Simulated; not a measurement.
# I4Tl2Ag2, a composed functional: a self-consistent calculation at fixed positions

Program: an electronic-structure code (development build), plane waves with its own PAW datasets. The cell matches entry 1509391 of the Crystallography Open Database, at 0.973 times its volume per atom.

## Input

Lengths are in Å, energies in eV and positions fractional. Keys for the starting density, mixing and convergence are left out.

```yaml
crystal:
  lattice:
    - [-4.13168418, 4.13168418, 3.79480825]
    - [4.13168418, -4.13168418, 3.79480825]
    - [4.13168418, 4.13168418, -3.79480825]
  atoms:
    - { symbol: I, position: [0.682, 0.182, 0.864] }
    - { symbol: I, position: [0.182, 0.318, 0.5] }
    - { symbol: I, position: [0.318, 0.818, 0.136] }
    - { symbol: I, position: [0.818, 0.682, 0.5] }
    - { symbol: Tl, position: [0.25, 0.25, 0.0] }
    - { symbol: Tl, position: [0.75, 0.75, 0.0] }
    - { symbol: Ag, position: [0.25, 0.75, 0.5] }
    - { symbol: Ag, position: [0.75, 0.25, 0.5] }
kpoints:
  mp_grid: { grid: [3, 3, 3], shift: [0.0, 0.0, 0.0] }
magnetization:
  spin_polarized: false
scf:
  occupations: { method: fermi_dirac, width: 0.0655 }
  lower_state_search: "off"
hamiltonian:
  pseudopotentials: { kind: paw }
  xc: { exchange: rpbe, correlation: lyp }
basis:
  ecutwfc: 420
```

## Result

- Free energy: -68154.2959 eV per cell, -8519.2870 eV per atom (its zero depends on the PAW datasets)
- Energy extrapolated to zero smearing: -68154.2959 eV per cell
- Valence electrons: 132
- k-points at the start of the run: 6
- Spin: not polarised

Electrons near each atom are the smooth valence density's integral over a sphere (radii in Å: I 1.40, Tl 1.40, Ag 1.40). The spheres may overlap, only waves up to 11 Å⁻¹ are summed, and the values aren't ionic charges.

| Atom | Electrons |
|---|---|
| I 1 | 15.13 |
| I 2 | 15.13 |
| I 3 | 15.13 |
| I 4 | 15.13 |
| Tl 5 | 11.15 |
| Tl 6 | 11.15 |
| Ag 7 | 17.99 |
| Ag 8 | 17.99 |

Long-wave Fourier components of the smooth valence density, as its integral over the cell times exp(-iG·r), in electrons:

| h k l | d, Å | Re | Im |
|---|---|---|---|
| 1 -1 0 | 5.843 | -22.5 | 0.00 |
| 0 0 1 | 5.843 | -22.5 | 0.00 |
| 1 -1 -1 | 4.132 | 14.9 | 0.00 |
| 1 -1 1 | 4.132 | 14.9 | 0.00 |
| 1 1 -1 | 3.795 | 2.26 | 0.00 |
| 1 0 -2 | 3.323 | 30.2 | 0.00 |
| 1 -2 0 | 3.323 | -30.2 | 0.00 |
| 2 -1 -1 | 3.323 | -30.2 | 0.00 |
| 1 -2 1 | 3.323 | 30.2 | 0.00 |
| 2 -1 0 | 3.323 | 30.2 | 0.00 |
| 0 1 1 | 3.323 | 30.2 | 0.00 |
| 0 1 -2 | 3.323 | -30.2 | 0.00 |
| 1 0 1 | 3.323 | -30.2 | 0.00 |
| 1 1 -2 | 3.183 | 4.38 | 0.00 |

This state isn't known to be the ground state.
